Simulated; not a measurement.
# Rh3Al3As3, PBE: a self-consistent calculation at fixed positions

Program: an electronic-structure code (development build), plane waves with its own PAW datasets. The cell is a known structure type with other elements put in, then strained and with its atoms displaced. It was generated, and needn't be a real material.

## Input

Lengths are in Å, energies in eV and positions fractional. Keys for the starting density, mixing and convergence are left out.

```yaml
crystal:
  lattice:
    - [6.435066, -0.016917, -0.033561]
    - [-3.232184, 5.503796, 0.025212]
    - [-0.019546, 0.00567, 3.719377]
  atoms:
    - { symbol: Rh, position: [0.265339, 0.007242, 0.995193] }
    - { symbol: Rh, position: [0.747595, 0.735817, 0.988174] }
    - { symbol: Rh, position: [0.994167, 0.27097, 0.025594] }
    - { symbol: Al, position: [0.599929, 0.96863, 0.556144] }
    - { symbol: Al, position: [0.411861, 0.421648, 0.459851] }
    - { symbol: Al, position: [0.006926, 0.604011, 0.467085] }
    - { symbol: As, position: [0.038584, 0.03575, 0.483558] }
    - { symbol: As, position: [0.350965, 0.668489, 0.931651] }
    - { symbol: As, position: [0.648978, 0.314587, 0.058962] }
kpoints:
  mp_grid: { grid: [3, 4, 5], shift: [0.0, 0.5, 0.0] }
magnetization:
  spin_polarized: false
scf:
  occupations: { method: fermi_dirac }
  lower_state_search: "off"
hamiltonian:
  pseudopotentials: { kind: paw }
  xc: pbe
basis:
  ecutwfc: 420
```

## Result

- Free energy: -35389.8989 eV per cell, -3932.2110 eV per atom (its zero depends on the PAW datasets)
- Energy extrapolated to zero smearing: -35389.8063 eV per cell
- Valence electrons: 105
- k-points at the start of the run: 30
- Spin: not polarised

Electrons near each atom are the smooth valence density's integral over a sphere (radii in Å: Rh 1.40, Al 1.40, As 1.40). The spheres may overlap, only waves up to 11 Å⁻¹ are summed, and the values aren't ionic charges.

| Atom | Electrons |
|---|---|
| Rh 1 | 16.71 |
| Rh 2 | 16.58 |
| Rh 3 | 16.63 |
| Al 4 | 2.30 |
| Al 5 | 2.33 |
| Al 6 | 2.11 |
| As 7 | 14.70 |
| As 8 | 14.76 |
| As 9 | 14.74 |

Long-wave Fourier components of the smooth valence density, as its integral over the cell times exp(-iG·r), in electrons:

| h k l | d, Å | Re | Im |
|---|---|---|---|
| 1 -1 0 | 5.566 | 11.6 | -0.45 |
| 1 0 0 | 5.540 | 8.99 | -2.49 |
| 0 1 0 | 5.495 | 11.3 | -3.51 |
| 0 0 1 | 3.719 | 44.1 | -1.36 |
| 2 -1 0 | 3.217 | 17.0 | 19.1 |
| 1 -2 0 | 3.191 | 17.6 | -24.5 |
| 1 1 0 | 3.176 | 15.2 | -26.0 |
| 1 -1 -1 | 3.108 | -4.85 | -0.74 |
| 1 0 -1 | 3.099 | -16.7 | 6.45 |
| 0 1 1 | 3.084 | -19.3 | 0.39 |
| 1 -1 1 | 3.077 | -15.3 | -0.78 |
| 1 0 1 | 3.077 | -5.55 | -0.29 |
| 0 1 -1 | 3.076 | 0.70 | 1.84 |
| 2 -2 0 | 2.783 | -10.7 | -2.98 |

This state isn't known to be the ground state.
